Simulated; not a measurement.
# Ni4Yb2, PBE +U: a self-consistent calculation at fixed positions

Program: an electronic-structure code (development build), plane waves with its own PAW datasets. The cell is strained, with displaced atoms. It was generated, and needn't be a real material.

## Input

Lengths are in Å, energies in eV and positions fractional. Keys for the starting density, mixing and convergence are left out.

```yaml
crystal:
  lattice:
    - [-0.031123, 3.426132, 3.430097]
    - [3.473457, -0.034581, 3.433555]
    - [3.45963, 3.415763, -0.020755]
  atoms:
    - { symbol: Ni, position: [0.606015, 0.659868, 0.624746], spin: 2.0 }
    - { symbol: Ni, position: [0.137278, 0.650643, 0.599385], spin: 2.0 }
    - { symbol: Ni, position: [0.619397, 0.663583, 0.146075], spin: 2.0 }
    - { symbol: Ni, position: [0.645414, 0.066162, 0.610809], spin: 2.0 }
    - { symbol: Yb, position: [0.993847, 0.999074, 0.977505], spin: 1.0 }
    - { symbol: Yb, position: [0.237879, 0.225955, 0.256463], spin: 1.0 }
kpoints:
  mp_grid: { grid: [5, 5, 5], shift: [0.0, 0.5, 0.5] }
magnetization:
  spin_polarized: true
scf:
  occupations: { method: cold, width: 0.0568 }
hamiltonian:
  pseudopotentials: { kind: paw }
  xc: pbe
  hubbard:
    projectors: all-electron-ortho-atomic
    sites:
      - { species: Ni, l: d, u_eff: 5.36 }
      - { species: Yb, l: f, u_eff: 3.92 }
basis:
  ecutwfc: 420
```

## Result

- Free energy: -50938.1094 eV per cell, -8489.6849 eV per atom (its zero depends on the PAW datasets)
- Energy extrapolated to zero smearing: -50938.1090 eV per cell
- Valence electrons: 120
- k-points at the start of the run: 63
- Spin: collinear
- Total spin moment of the cell: about 1.0 μB

Electrons near each atom are the smooth valence density's integral over a sphere (radii in Å: Ni 1.38, Yb 1.40). The spheres may overlap, only waves up to 11 Å⁻¹ are summed, and the values aren't ionic charges. The spin moments are the program's own, from other spheres that don't overlap.

| Atom | Electrons | Spin moment, μB |
|---|---|---|
| Ni 1 | 18.34 | 0.09 |
| Ni 2 | 18.15 | 0.06 |
| Ni 3 | 17.98 | 0.86 |
| Ni 4 | 18.29 | 0.06 |
| Yb 5 | 22.43 | 0.00 |
| Yb 6 | 22.47 | 0.00 |

Long-wave Fourier components of the smooth valence density, as its integral over the cell times exp(-iG·r), in electrons:

| h k l | d, Å | Re | Im |
|---|---|---|---|
| 0 1 0 | 4.008 | 10.9 | 13.6 |
| 1 0 0 | 4.003 | -2.14 | 2.12 |
| 0 0 1 | 3.987 | -7.80 | 1.23 |
| 1 1 1 | 3.955 | -5.15 | 1.60 |
| 0 1 1 | 3.482 | -4.40 | -1.65 |
| 1 1 0 | 3.442 | -4.04 | -3.56 |
| 1 0 1 | 3.438 | 1.10 | 2.45 |
| 1 -1 0 | 2.462 | 29.1 | 11.7 |
| 1 0 -1 | 2.454 | 28.8 | -0.14 |
| 1 2 1 | 2.442 | 28.6 | -6.16 |
| 0 1 -1 | 2.441 | 27.9 | -7.80 |
| 1 1 2 | 2.431 | 28.0 | 19.3 |
| 2 1 1 | 2.424 | 26.8 | 7.32 |
| 1 -1 -1 | 2.104 | 31.3 | 20.8 |

This state isn't known to be the ground state.
